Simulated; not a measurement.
# Ba2NH, a composed functional: a self-consistent calculation at fixed positions

Program: an electronic-structure code (development build), plane waves with its own PAW datasets. The cell is a crystal's, with a point defect. It was generated, and needn't be a real material.

## Input

Lengths are in Å, energies in eV and positions fractional. Keys for the starting density, mixing and convergence are left out.

```yaml
crystal:
  lattice:
    - [4.158777, 0.012474, -0.03128]
    - [-2.068586, 3.546093, -0.003873]
    - [-0.060276, -2.406447, 6.899606]
  atoms:
    - { symbol: Ba, position: [0.527124, 0.028067, 0.517087] }
    - { symbol: "N", position: [0.176552, 0.435309, 0.71547] }
    - { symbol: Ba, position: [0.77002, 0.547658, 0.295212] }
    - { symbol: H, position: [0.971691, 0.000918, 0.017127] }
kpoints:
  mp_grid: { grid: [3, 3, 2], shift: [0, 0, 0] }
magnetization:
  spin_polarized: false
scf:
  occupations: { method: fermi_dirac }
hamiltonian:
  pseudopotentials: { kind: paw }
  xc:
    exchange: pbe
    correlation: pbe
    exx: { coeff: 0.315, omega: 0.123 }
basis:
  ecutwfc: 420
```

## Result

The hybrid ran on the mesh above. Its free energy and density were then corrected to a 5×5×3 mesh, by adding the change that a PBE run showed between the two meshes.

- Free energy: -12304.1723 eV per cell, -3076.0431 eV per atom (its zero depends on the PAW datasets)
- Valence electrons: 26
- k-points at the start of the run: 10
- Spin: not polarised

Electrons near each atom are the smooth valence density's integral over a sphere (radii in Å: Ba 1.40, N 1.02, H 0.66). The spheres may overlap, only waves up to 11 Å⁻¹ are summed, and the values aren't ionic charges.

| Atom | Electrons |
|---|---|
| Ba 1 | 7.70 |
| N 2 | 4.39 |
| Ba 3 | 7.59 |
| H 4 | 0.52 |

Long-wave Fourier components of the smooth valence density, as its integral over the cell times exp(-iG·r), in electrons:

| h k l | d, Å | Re | Im |
|---|---|---|---|
| 0 0 1 | 6.886 | -10.1 | -1.96 |
| 1 0 0 | 3.534 | -1.15 | 1.75 |
| 1 -1 0 | 3.531 | -2.94 | -0.27 |
| 0 1 -1 | 3.507 | -4.23 | -0.11 |
| 0 0 2 | 3.443 | -1.92 | -0.25 |
| 1 0 -1 | 3.418 | -2.80 | -1.54 |
| 1 -1 1 | 3.374 | -2.67 | -0.94 |
| 0 1 0 | 3.348 | -2.36 | -1.02 |
| 1 -1 -1 | 2.952 | 10.2 | 1.48 |
| 0 1 -2 | 2.942 | 10.5 | 1.04 |
| 1 0 1 | 2.927 | 9.26 | -0.05 |
| 1 0 -2 | 2.739 | -1.08 | 0.83 |
| 1 -1 2 | 2.695 | 0.47 | 0.32 |
| 0 1 1 | 2.679 | 1.28 | 0.44 |

This state isn't known to be the ground state.
